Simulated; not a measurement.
# Be4Co4, PBE: a self-consistent calculation at fixed positions

Program: an electronic-structure code (development build), plane waves with its own PAW datasets. The cell is strained, with displaced atoms. It was generated, and needn't be a real material.

## Input

Lengths are in Å, energies in eV and positions fractional. Keys for the starting density, mixing and convergence are left out.

```yaml
crystal:
  lattice:
    - [2.700861, -0.056655, -2.722117]
    - [-0.077731, 5.249323, 0.035579]
    - [2.69513, -0.021076, 2.716386]
  atoms:
    - { symbol: Be, position: [0.992523, 0.002585, 0.026959] }
    - { symbol: Be, position: [0.988763, 0.493678, 0.998212] }
    - { symbol: Be, position: [0.50201, 0.992239, 0.509974] }
    - { symbol: Be, position: [0.526784, 0.51734, 0.512449] }
    - { symbol: Co, position: [0.009687, 0.232879, 0.49302] }
    - { symbol: Co, position: [0.990155, 0.755096, 0.497197] }
    - { symbol: Co, position: [0.501846, 0.265367, 0.986734] }
    - { symbol: Co, position: [0.496111, 0.75847, 0.999739] }
kpoints:
  mp_grid: { grid: [5, 4, 5], shift: [0.5, 0.0, 0.5] }
magnetization:
  spin_polarized: false
scf:
  occupations: { method: fermi_dirac }
  lower_state_search: "off"
hamiltonian:
  pseudopotentials: { kind: paw }
  xc: pbe
basis:
  ecutwfc: 420
```

## Result

- Free energy: -20877.4749 eV per cell, -2609.6844 eV per atom (its zero depends on the PAW datasets)
- Energy extrapolated to zero smearing: -20877.3219 eV per cell
- Valence electrons: 76
- k-points at the start of the run: 51
- Spin: not polarised

Electrons near each atom are the smooth valence density's integral over a sphere (radii in Å: Be 1.31, Co 1.39). The spheres may overlap, only waves up to 11 Å⁻¹ are summed, and the values aren't ionic charges.

| Atom | Electrons |
|---|---|
| Be 1 | 2.39 |
| Be 2 | 2.30 |
| Be 3 | 2.35 |
| Be 4 | 2.35 |
| Co 5 | 16.96 |
| Co 6 | 17.03 |
| Co 7 | 16.96 |
| Co 8 | 17.01 |

Long-wave Fourier components of the smooth valence density, as its integral over the cell times exp(-iG·r), in electrons:

| h k l | d, Å | Re | Im |
|---|---|---|---|
| 0 1 0 | 5.247 | 1.49 | 0.28 |
| 1 0 0 | 3.833 | -0.04 | 0.16 |
| 0 0 1 | 3.826 | -0.04 | 0.31 |
| 1 -1 0 | 3.141 | 3.50 | -0.09 |
| 0 1 -1 | 3.108 | -3.07 | 0.17 |
| 0 1 1 | 3.075 | -1.66 | -0.46 |
| 1 1 0 | 3.052 | 1.21 | -0.33 |
| 1 0 -1 | 2.719 | -45.8 | 1.73 |
| 1 0 1 | 2.697 | -45.7 | -2.12 |
| 0 2 0 | 2.624 | -44.5 | 1.71 |
| 1 -1 1 | 2.428 | -1.64 | 0.09 |
| 1 -1 -1 | 2.427 | -4.03 | 0.26 |
| 1 1 -1 | 2.401 | 1.88 | -0.07 |
| 1 1 1 | 2.371 | -0.47 | -0.02 |

This state isn't known to be the ground state.
